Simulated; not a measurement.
# Mn10Ba2, PBE: a self-consistent calculation at fixed positions

Program: an electronic-structure code (development build), plane waves with its own PAW datasets. The cell is a known structure type with other elements put in, at an estimated volume. It was generated, and needn't be a real material.

## Input

Lengths are in Å, energies in eV and positions fractional. Keys for the starting density, mixing and convergence are left out.

```yaml
crystal:
  lattice:
    - [5.458986, 0.0, 0.0]
    - [-2.729493, 4.727623, 0.0]
    - [0.0, 0.0, 9.016906]
  atoms:
    - { symbol: Mn, position: [0.3333, 0.6667, 0.642] }
    - { symbol: Mn, position: [0.6666, 0.3333, 0.142] }
    - { symbol: Mn, position: [0.167, 0.833, 0.953] }
    - { symbol: Mn, position: [0.334, 0.167, 0.453] }
    - { symbol: Mn, position: [0.167, 0.334, 0.953] }
    - { symbol: Mn, position: [0.833, 0.167, 0.453] }
    - { symbol: Mn, position: [0.666, 0.833, 0.953] }
    - { symbol: Mn, position: [0.833, 0.666, 0.453] }
    - { symbol: Mn, position: [0.0, 0.0, 0.185] }
    - { symbol: Mn, position: [0.0, 0.0, 0.685] }
    - { symbol: Ba, position: [0.3333, 0.6667, 0.25] }
    - { symbol: Ba, position: [0.6666, 0.3333, 0.75] }
kpoints:
  mp_grid: { grid: [4, 4, 2], shift: [0.0, 0.0, 0.0] }
magnetization:
  spin_polarized: false
scf:
  occupations: { method: fermi_dirac }
  lower_state_search: "off"
hamiltonian:
  pseudopotentials: { kind: paw }
  xc: pbe
basis:
  ecutwfc: 420
```

## Result

- Free energy: -50869.6590 eV per cell, -4239.1382 eV per atom (its zero depends on the PAW datasets)
- Energy extrapolated to zero smearing: -50869.0192 eV per cell
- Valence electrons: 170
- k-points at the start of the run: 14
- Spin: not polarised

Electrons near each atom are the smooth valence density's integral over a sphere (radii in Å: Mn 1.40, Ba 1.40). The spheres may overlap, only waves up to 11 Å⁻¹ are summed, and the values aren't ionic charges.

| Atom | Electrons |
|---|---|
| Mn 1 | 13.90 |
| Mn 2 | 13.90 |
| Mn 3 | 14.23 |
| Mn 4 | 14.23 |
| Mn 5 | 14.23 |
| Mn 6 | 14.23 |
| Mn 7 | 14.23 |
| Mn 8 | 14.23 |
| Mn 9 | 14.23 |
| Mn 10 | 14.23 |
| Ba 11 | 7.52 |
| Ba 12 | 7.52 |

Long-wave Fourier components of the smooth valence density, as its integral over the cell times exp(-iG·r), in electrons:

| h k l | d, Å | Re | Im |
|---|---|---|---|
| 0 1 0 | 4.728 | 19.1 | 0.00 |
| 1 0 0 | 4.728 | 19.1 | -0.01 |
| 1 -1 0 | 4.728 | 19.1 | -0.01 |
| 0 0 2 | 4.508 | 28.1 | -0.90 |
| 0 1 1 | 4.187 | -13.1 | 7.09 |
| 0 1 -1 | 4.187 | 13.1 | 7.09 |
| 1 0 1 | 4.187 | 13.1 | -7.09 |
| 1 0 -1 | 4.187 | -13.1 | -7.09 |
| 1 -1 1 | 4.187 | -13.1 | 7.09 |
| 1 -1 -1 | 4.187 | 13.1 | 7.09 |
| 0 1 2 | 3.263 | 0.33 | 0.68 |
| 0 1 -2 | 3.263 | 0.33 | -0.68 |
| 1 0 2 | 3.263 | 0.33 | 0.68 |
| 1 0 -2 | 3.263 | 0.33 | -0.68 |

This state isn't known to be the ground state.
